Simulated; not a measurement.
# Se2ErCs, a composed functional: a self-consistent calculation at fixed positions

Program: an electronic-structure code (development build), plane waves with its own PAW datasets. The cell is a known structure type with other elements put in, then strained and with its atoms displaced. It was generated, and needn't be a real material.

## Input

Lengths are in Å, energies in eV and positions fractional. Keys for the starting density, mixing and convergence are left out.

```yaml
crystal:
  lattice:
    - [4.303179, -0.019755, -0.002484]
    - [-2.168698, 3.706291, 0.034369]
    - [0.006707, -2.391907, 8.110378]
  atoms:
    - { symbol: Se, position: [0.179879, 0.370147, 0.665534] }
    - { symbol: Se, position: [0.73407, 0.507867, 0.304] }
    - { symbol: Er, position: [0.397186, 0.006229, 0.479027] }
    - { symbol: Cs, position: [0.020076, 0.084854, 0.002027] }
kpoints:
  mp_grid: { grid: [5, 5, 3], shift: [0.5, 0.0, 0.0] }
magnetization:
  spin_polarized: false
scf:
  occupations: { method: fermi_dirac }
  lower_state_search: "off"
hamiltonian:
  pseudopotentials: { kind: paw }
  xc: { exchange: { rpw86: 0.58, slater: 0.42 }, correlation: pbe }
basis:
  ecutwfc: 420
```

## Result

- Free energy: -28482.2508 eV per cell, -7120.5627 eV per atom (its zero depends on the PAW datasets)
- Energy extrapolated to zero smearing: -28481.9522 eV per cell
- Valence electrons: 63
- k-points at the start of the run: 38
- Spin: not polarised

Electrons near each atom are the smooth valence density's integral over a sphere (radii in Å: Se 1.40, Er 1.40, Cs 1.40). The spheres may overlap, only waves up to 11 Å⁻¹ are summed, and the values aren't ionic charges.

| Atom | Electrons |
|---|---|
| Se 1 | 15.10 |
| Se 2 | 15.12 |
| Er 3 | 20.08 |
| Cs 4 | 6.68 |

Long-wave Fourier components of the smooth valence density, as the integral over the cell of the density times exp(-iG·r), in electrons:

| h k l | d, Å | Re | Im |
|---|---|---|---|
| 0 0 1 | 8.132 | -25.5 | -3.99 |
| 0 0 2 | 4.066 | 4.74 | 1.14 |
| 1 -1 0 | 3.696 | -2.29 | -9.39 |
| 1 0 0 | 3.666 | -4.74 | -9.17 |
| 0 1 -1 | 3.644 | -12.2 | 0.71 |
| 1 -1 1 | 3.560 | -9.20 | 13.7 |
| 0 1 0 | 3.555 | -0.94 | -10.9 |
| 1 0 -1 | 3.536 | -5.11 | 3.37 |
| 1 -1 -1 | 3.199 | 32.9 | 5.67 |
| 1 0 1 | 3.177 | 31.4 | 16.8 |
| 0 1 -2 | 3.136 | 37.1 | -2.15 |
| 0 1 1 | 2.972 | 2.82 | 4.83 |
| 1 -1 2 | 2.951 | 6.60 | -9.71 |
| 1 0 -2 | 2.939 | 3.40 | -4.58 |

This state isn't known to be the ground state. Spin polarisation was switched off, and a magnetic state may lie much lower.
